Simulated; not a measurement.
# NaBeH3Nb4O5FK, r2SCAN: a self-consistent calculation at fixed positions

Program: an electronic-structure code (development build), plane waves with its own PAW datasets. The cell is a stack of two films. It was generated, and needn't be a real material.

## Input

Lengths are in Å, energies in eV and positions fractional. Keys for the starting density, mixing and convergence are left out.

```yaml
crystal:
  lattice:
    - [3.662447, -0.00137, 0.000657]
    - [-0.00137, 3.664496, -0.000227]
    - [0.002394, -0.000828, 13.343505]
  atoms:
    - { symbol: Na, position: [0.907808, 0.33964, 0.139204] }
    - { symbol: Be, position: [0.409861, 0.847084, 0.047401] }
    - { symbol: H, position: [0.417138, 0.335131, 0.046478] }
    - { symbol: H, position: [0.418661, 0.83476, 0.140082] }
    - { symbol: H, position: [0.912936, 0.843802, 0.047263] }
    - { symbol: Nb, position: [0.0385, 0.657874, 0.28111] }
    - { symbol: Nb, position: [0.535135, 0.163897, 0.283076] }
    - { symbol: O, position: [0.536515, 0.65684, 0.281998] }
    - { symbol: Nb, position: [0.033826, 0.160968, 0.46777] }
    - { symbol: Nb, position: [0.033709, 0.157766, 0.871549] }
    - { symbol: F, position: [0.03365, 0.162481, 0.670623] }
    - { symbol: O, position: [0.531521, 0.159993, 0.478532] }
    - { symbol: O, position: [0.036171, 0.661759, 0.476801] }
    - { symbol: O, position: [0.536314, 0.158204, 0.861997] }
    - { symbol: O, position: [0.028335, 0.663436, 0.863292] }
    - { symbol: K, position: [0.531893, 0.665281, 0.669515] }
kpoints:
  mp_grid: { grid: [5, 5, 2], shift: [0.5, 0.0, 0.5] }
magnetization:
  spin_polarized: false
scf:
  occupations: { method: gaussian, width: 0.0782 }
  lower_state_search: "off"
hamiltonian:
  pseudopotentials: { kind: paw }
  xc: r2scan
basis:
  ecutwfc: 500
```

## Result

- Free energy: -25076.1631 eV per cell, -1567.2602 eV per atom (its zero depends on the PAW datasets)
- Energy extrapolated to zero smearing: -25076.1572 eV per cell
- Valence electrons: 112
- k-points at the start of the run: 25
- Spin: not polarised

Electrons near each atom are the smooth valence density's integral over a sphere (radii in Å: Na 1.40, Be 1.31, H 0.66, Nb 1.40, O 0.95, F 0.96, K 1.40). The spheres may overlap, only waves up to 11 Å⁻¹ are summed, and the values aren't ionic charges.

| Atom | Electrons |
|---|---|
| Na 1 | 8.90 |
| Be 2 | 2.05 |
| H 3 | 0.64 |
| H 4 | 0.79 |
| H 5 | 0.64 |
| Nb 6 | 12.74 |
| Nb 7 | 12.71 |
| O 8 | 6.37 |
| Nb 9 | 12.82 |
| Nb 10 | 12.66 |
| F 11 | 6.71 |
| O 12 | 5.96 |
| O 13 | 5.96 |
| O 14 | 5.95 |
| O 15 | 5.95 |
| K 16 | 7.88 |

Long-wave Fourier components of the smooth valence density, as its integral over the cell times exp(-iG·r), in electrons:

| h k l | d, Å | Re | Im |
|---|---|---|---|
| 0 0 1 | 13.344 | -11.4 | -11.5 |
| 0 0 2 | 6.672 | -13.6 | 17.7 |
| 0 0 3 | 4.448 | -12.1 | 14.7 |
| 0 1 0 | 3.664 | 3.27 | -14.4 |
| 1 0 0 | 3.662 | 15.8 | 0.59 |
| 0 1 -1 | 3.534 | -5.50 | -9.06 |
| 0 1 1 | 3.534 | 0.81 | 6.31 |
| 1 0 1 | 3.532 | 5.61 | 7.04 |
| 1 0 -1 | 3.531 | -2.58 | -2.15 |
| 0 0 4 | 3.336 | -0.72 | 3.18 |
| 0 1 -2 | 3.212 | 4.47 | -14.3 |
| 0 1 2 | 3.212 | 8.64 | 0.18 |
| 1 0 2 | 3.211 | 13.0 | 0.14 |
| 1 0 -2 | 3.210 | 3.92 | -6.27 |

This state isn't known to be the ground state.
